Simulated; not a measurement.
# B2Ir3Er, r2SCAN: a self-consistent calculation at fixed positions

Program: an electronic-structure code (development build), plane waves with its own PAW datasets. The cell matches entry 1510668 of the Crystallography Open Database, at 0.968 times its volume per atom.

## Input

Lengths are in Å, energies in eV and positions fractional. Keys for the starting density, mixing and convergence are left out.

```yaml
crystal:
  lattice:
    - [2.67575158, 4.63965133, 0.0]
    - [2.67575158, -4.63965133, 0.0]
    - [0.0642497, 0.0, -3.06736407]
  atoms:
    - { symbol: B, position: [0.333, 0.667, 0.0] }
    - { symbol: B, position: [0.667, 0.333, 0.0] }
    - { symbol: Ir, position: [0.5, 0.0, 0.5] }
    - { symbol: Ir, position: [0.0, 0.5, 0.5] }
    - { symbol: Ir, position: [0.5, 0.5, 0.5] }
    - { symbol: Er, position: [0.0, 0.0, 0.0] }
kpoints:
  mp_grid: { grid: [4, 4, 6], shift: [0.0, 0.0, 0.5] }
magnetization:
  spin_polarized: true
scf:
  occupations: { method: fermi_dirac }
hamiltonian:
  pseudopotentials: { kind: paw }
  xc: r2scan
basis:
  ecutwfc: 500
```

## Result

- Free energy: -48263.3052 eV per cell, -8043.8842 eV per atom (its zero depends on the PAW datasets)
- Energy extrapolated to zero smearing: -48263.2747 eV per cell
- Valence electrons: 79
- k-points at the start of the run: 30
- Spin: collinear
- Total spin moment of the cell: about 3.0 μB

Electrons near each atom are the smooth valence density's integral over a sphere (radii in Å: B 1.15, Ir 1.40, Er 1.40). The spheres may overlap, only waves up to 11 Å⁻¹ are summed, and the values aren't ionic charges. The spin moments are the program's own, from other spheres that don't overlap.

| Atom | Electrons | Spin moment, μB |
|---|---|---|
| B 1 | 3.33 | 0.00 |
| B 2 | 3.33 | 0.00 |
| Ir 3 | 16.54 | 0.01 |
| Ir 4 | 16.54 | 0.01 |
| Ir 5 | 16.53 | 0.01 |
| Er 6 | 19.94 | 2.93 |

Long-wave Fourier components of the smooth valence density, as its integral over the cell times exp(-iG·r), in electrons:

| h k l | d, Å | Re | Im |
|---|---|---|---|
| 1 -1 0 | 4.640 | 2.33 | 0.00 |
| 0 1 0 | 4.635 | 2.35 | 0.00 |
| 1 0 0 | 4.635 | 2.35 | 0.00 |
| 0 0 1 | 3.067 | -13.2 | 0.00 |
| 1 -2 0 | 2.678 | 6.44 | 0.00 |
| 2 -1 0 | 2.678 | 6.44 | 0.00 |
| 1 1 0 | 2.675 | 6.44 | 0.00 |
| 0 1 1 | 2.580 | 20.2 | 0.00 |
| 1 0 1 | 2.580 | 20.2 | 0.00 |
| 1 -1 1 | 2.559 | 20.1 | 0.00 |
| 1 -1 -1 | 2.559 | 20.1 | 0.00 |
| 0 1 -1 | 2.537 | 19.9 | 0.00 |
| 1 0 -1 | 2.537 | 19.9 | 0.00 |
| 2 -2 0 | 2.320 | 32.7 | 0.00 |

This state isn't known to be the ground state. An open f shell has many self-consistent states, and a run often ends in a higher one.
